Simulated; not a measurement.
# Gd2P4Hg4Sb, PBE: a self-consistent calculation at fixed positions

Program: an electronic-structure code (development build), plane waves with its own PAW datasets. The cell is a crystal's, with a point defect. It was generated, and needn't be a real material.

## Input

Lengths are in Å, energies in eV and positions fractional. Keys for the starting density, mixing and convergence are left out.

```yaml
crystal:
  lattice:
    - [6.796324, 3.990662, -0.024429]
    - [-2.27364, 4.004862, -0.059721]
    - [2.291302, 3.897978, 7.599621]
  atoms:
    - { symbol: Gd, position: [0.007199, 0.995121, 0.993114] }
    - { symbol: Gd, position: [0.498819, 0.488504, 0.998828] }
    - { symbol: P, position: [0.028875, 0.351818, 0.260472] }
    - { symbol: P, position: [0.533808, 0.866626, 0.261117] }
    - { symbol: P, position: [0.460359, 0.142062, 0.736327] }
    - { symbol: P, position: [0.977292, 0.615966, 0.742106] }
    - { symbol: Hg, position: [0.364985, 0.690987, 0.618537] }
    - { symbol: Hg, position: [0.85566, 0.183961, 0.62002] }
    - { symbol: Hg, position: [0.154348, 0.810127, 0.381665] }
    - { symbol: Hg, position: [0.641864, 0.300681, 0.376364] }
    - { symbol: Sb, position: [0.293205, 0.304073, 0.413605] }
kpoints:
  mp_grid: { grid: [3, 4, 3], shift: [0.5, 0.5, 0.5] }
magnetization:
  spin_polarized: false
scf:
  occupations: { method: fermi_dirac }
  lower_state_search: "off"
hamiltonian:
  pseudopotentials: { kind: paw }
  xc: pbe
basis:
  ecutwfc: 420
```

## Result

- Free energy: -83410.2092 eV per cell, -7582.7463 eV per atom (its zero depends on the PAW datasets)
- Energy extrapolated to zero smearing: -83409.2647 eV per cell
- Valence electrons: 151
- k-points at the start of the run: 18
- Spin: not polarised

Electrons near each atom are the smooth valence density's integral over a sphere (radii in Å: Gd 1.40, P 1.39, Hg 1.40, Sb 1.40). The spheres may overlap, only waves up to 11 Å⁻¹ are summed, and the values aren't ionic charges.

| Atom | Electrons |
|---|---|
| Gd 1 | 15.70 |
| Gd 2 | 15.74 |
| P 3 | 4.30 |
| P 4 | 4.40 |
| P 5 | 4.30 |
| P 6 | 4.29 |
| Hg 7 | 18.62 |
| Hg 8 | 18.54 |
| Hg 9 | 18.80 |
| Hg 10 | 18.70 |
| Sb 11 | 13.35 |

Long-wave Fourier components of the smooth valence density, as its integral over the cell times exp(-iG·r), in electrons:

| h k l | d, Å | Re | Im |
|---|---|---|---|
| 0 0 1 | 7.640 | -34.1 | -6.46 |
| 1 0 0 | 7.021 | -5.41 | -14.1 |
| 1 0 1 | 6.987 | -2.40 | 13.8 |
| 0 1 0 | 4.440 | -2.43 | -12.0 |
| 0 1 1 | 4.376 | -4.08 | 10.2 |
| 1 0 -1 | 4.289 | 9.57 | 6.39 |
| 1 0 2 | 4.266 | 9.48 | -8.35 |
| 1 1 1 | 4.000 | 0.17 | 0.49 |
| 1 -1 0 | 3.950 | 0.03 | 0.64 |
| 2 0 1 | 3.940 | 1.69 | 1.01 |
| 0 0 2 | 3.820 | 22.6 | 10.5 |
| 1 1 0 | 3.582 | 62.0 | 6.13 |
| 1 -1 1 | 3.537 | 11.8 | -6.68 |
| 2 0 0 | 3.510 | 10.7 | 5.08 |

This state isn't known to be the ground state.
